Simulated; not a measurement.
# SnZn3O, r2SCAN: a self-consistent calculation at fixed positions

Program: an electronic-structure code (development build), plane waves with its own PAW datasets. The cell is a known structure type with other elements put in, then strained and with its atoms displaced. It was generated, and needn't be a real material.

## Input

Lengths are in Å, energies in eV and positions fractional. Keys for the starting density, mixing and convergence are left out.

```yaml
crystal:
  lattice:
    - [4.282627, -0.139608, 0.156097]
    - [-0.139608, 4.613877, -0.09958]
    - [0.156097, -0.09958, 4.109796]
  atoms:
    - { symbol: Sn, position: [0.531021, 0.530248, 0.54309] }
    - { symbol: Zn, position: [0.490027, 0.959652, 0.014524] }
    - { symbol: Zn, position: [0.009222, 0.448614, 0.951345] }
    - { symbol: Zn, position: [0.011562, 0.976743, 0.554394] }
    - { symbol: O, position: [0.977703, 0.002937, 0.003209] }
kpoints:
  mp_grid: { grid: [4, 4, 5], shift: [0.5, 0.0, 0.0] }
magnetization:
  spin_polarized: false
scf:
  occupations: { method: fermi_dirac }
  lower_state_search: "off"
hamiltonian:
  pseudopotentials: { kind: paw }
  xc: r2scan
basis:
  ecutwfc: 500
```

## Result

- Free energy: -16582.0661 eV per cell, -3316.4132 eV per atom (its zero depends on the PAW datasets)
- Energy extrapolated to zero smearing: -16582.0471 eV per cell
- Valence electrons: 56
- k-points at the start of the run: 40
- Spin: not polarised

Electrons near each atom are the smooth valence density's integral over a sphere (radii in Å: Sn 1.40, Zn 1.40, O 0.95). The spheres may overlap, only waves up to 11 Å⁻¹ are summed, and the values aren't ionic charges.

| Atom | Electrons |
|---|---|
| Sn 1 | 12.32 |
| Zn 2 | 11.17 |
| Zn 3 | 11.23 |
| Zn 4 | 11.47 |
| O 5 | 5.72 |

Long-wave Fourier components of the smooth valence density, as its integral over the cell times exp(-iG·r), in electrons:

| h k l | d, Å | Re | Im |
|---|---|---|---|
| 0 1 0 | 4.604 | 4.75 | 2.78 |
| 1 0 0 | 4.268 | 4.70 | 0.84 |
| 0 0 1 | 4.099 | 5.03 | 7.94 |
| 1 -1 0 | 3.228 | 5.09 | 3.72 |
| 0 1 -1 | 3.128 | 4.90 | -0.51 |
| 1 0 1 | 3.069 | 3.90 | 2.59 |
| 1 1 0 | 3.040 | 4.30 | -6.80 |
| 0 1 1 | 2.999 | 4.99 | -5.78 |
| 1 0 -1 | 2.855 | 3.71 | -5.08 |
| 1 -1 1 | 2.647 | -24.9 | 9.48 |
| 1 1 1 | 2.470 | -22.2 | 0.70 |
| 1 -1 -1 | 2.438 | -23.0 | 3.55 |
| 1 1 -1 | 2.415 | -23.5 | -4.29 |
| 0 2 0 | 2.302 | 28.1 | 7.46 |

This state isn't known to be the ground state.
